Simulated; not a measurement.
# Pb2CrCl4, LDA +U with spin-orbit coupling: a self-consistent calculation at fixed positions

Program: an electronic-structure code (development build), plane waves with its own PAW datasets. The cell is a known structure type with other elements put in, then strained and with its atoms displaced. It was generated, and needn't be a real material.

## Input

Lengths are in Å, energies in eV and positions fractional. Keys for the starting density, mixing and convergence are left out.

```yaml
crystal:
  lattice:
    - [0.008634, 4.87556, -0.000735]
    - [4.885854, 0.008634, 0.014848]
    - [2.424477, 2.443225, -7.452793]
  atoms:
    - { symbol: Pb, position: [0.427809, 0.36426, 0.244497] }
    - { symbol: Pb, position: [0.620193, 0.633079, 0.72504] }
    - { symbol: Cr, position: [0.996119, 0.984536, 0.009631], spin: 3, spin_axis: [0.00177, 1.0, -0.00015] }
    - { symbol: Cl, position: [0.663955, 0.146977, 0.6823] }
    - { symbol: Cl, position: [0.147092, 0.648845, 0.704646] }
    - { symbol: Cl, position: [0.33926, 0.836071, 0.304375] }
    - { symbol: Cl, position: [0.88826, 0.336755, 0.322673] }
kpoints:
  mp_grid: { grid: [4, 4, 3], shift: [0.0, 0.5, 0.0] }
magnetization:
  noncollinear: true
  spin_orbit: true
scf:
  occupations: { method: fermi_dirac }
hamiltonian:
  pseudopotentials: { kind: paw_fr }
  xc: lda
  hubbard:
    projectors: all-electron-ortho-atomic
    sites: [{ species: Cr, l: d, u_eff: 1.43 }]
basis:
  ecutwfc: 420
```

## Result

- Free energy: -30775.4569 eV per cell, -4396.4938 eV per atom (its zero depends on the PAW datasets)
- Energy extrapolated to zero smearing: -30775.4081 eV per cell
- Valence electrons: 70
- k-points at the start of the run: 48
- Spin: spinor wavefunctions
- Total spin moment of the cell: about (0.0, 5.0, 0.0) μB

Electrons near each atom are the smooth valence density's integral over a sphere (radii in Å: Pb 1.40, Cr 1.40, Cl 1.28). The spheres may overlap, only waves up to 11 Å⁻¹ are summed, and the values aren't ionic charges. The spin moments are the program's own, under a smooth weight round each atom that overlaps its neighbours', so an atom can show some of a neighbour's spin and they needn't add up to the total.

| Atom | Electrons | Spin moment (x, y, z), μB |
|---|---|---|
| Pb 1 | 12.19 | 0.00, -0.01, 0.00 |
| Pb 2 | 12.27 | 0.00, -0.01, 0.00 |
| Cr 3 | 12.67 | 0.01, 3.98, 0.00 |
| Cl 4 | 6.33 | 0.00, 0.01, 0.00 |
| Cl 5 | 6.33 | 0.00, 0.01, 0.00 |
| Cl 6 | 6.29 | 0.00, 0.01, 0.00 |
| Cl 7 | 6.29 | 0.00, 0.01, 0.00 |

Eigenvalues of the Hubbard occupation matrices (spin and orbital together):

- Cr 3 3d: 0.01 0.01 0.02 0.02 0.02 0.95 0.98 0.99 0.99 1.00

Long-wave Fourier components of the smooth valence density, as its integral over the cell times exp(-iG·r), in electrons:

| h k l | d, Å | Re | Im |
|---|---|---|---|
| 0 0 1 | 7.460 | 2.17 | -0.73 |
| 0 1 0 | 4.652 | -2.32 | 1.03 |
| 0 1 1 | 4.635 | -3.23 | -0.29 |
| 1 0 1 | 4.635 | -1.08 | -0.87 |
| 1 0 0 | 4.634 | -3.70 | 2.12 |
| 0 0 2 | 3.730 | -20.1 | -4.13 |
| 0 1 -1 | 3.496 | 23.4 | 1.39 |
| 1 0 2 | 3.482 | 25.3 | 2.55 |
| 1 0 -1 | 3.481 | 20.8 | -1.88 |
| 0 1 2 | 3.475 | 22.6 | 0.16 |
| 1 1 1 | 3.457 | 10.5 | 0.37 |
| 1 -1 0 | 3.445 | 10.1 | -1.58 |
| 1 1 0 | 3.142 | 16.3 | 0.92 |
| 1 -1 1 | 3.133 | 11.2 | -1.97 |

This state isn't known to be the ground state.
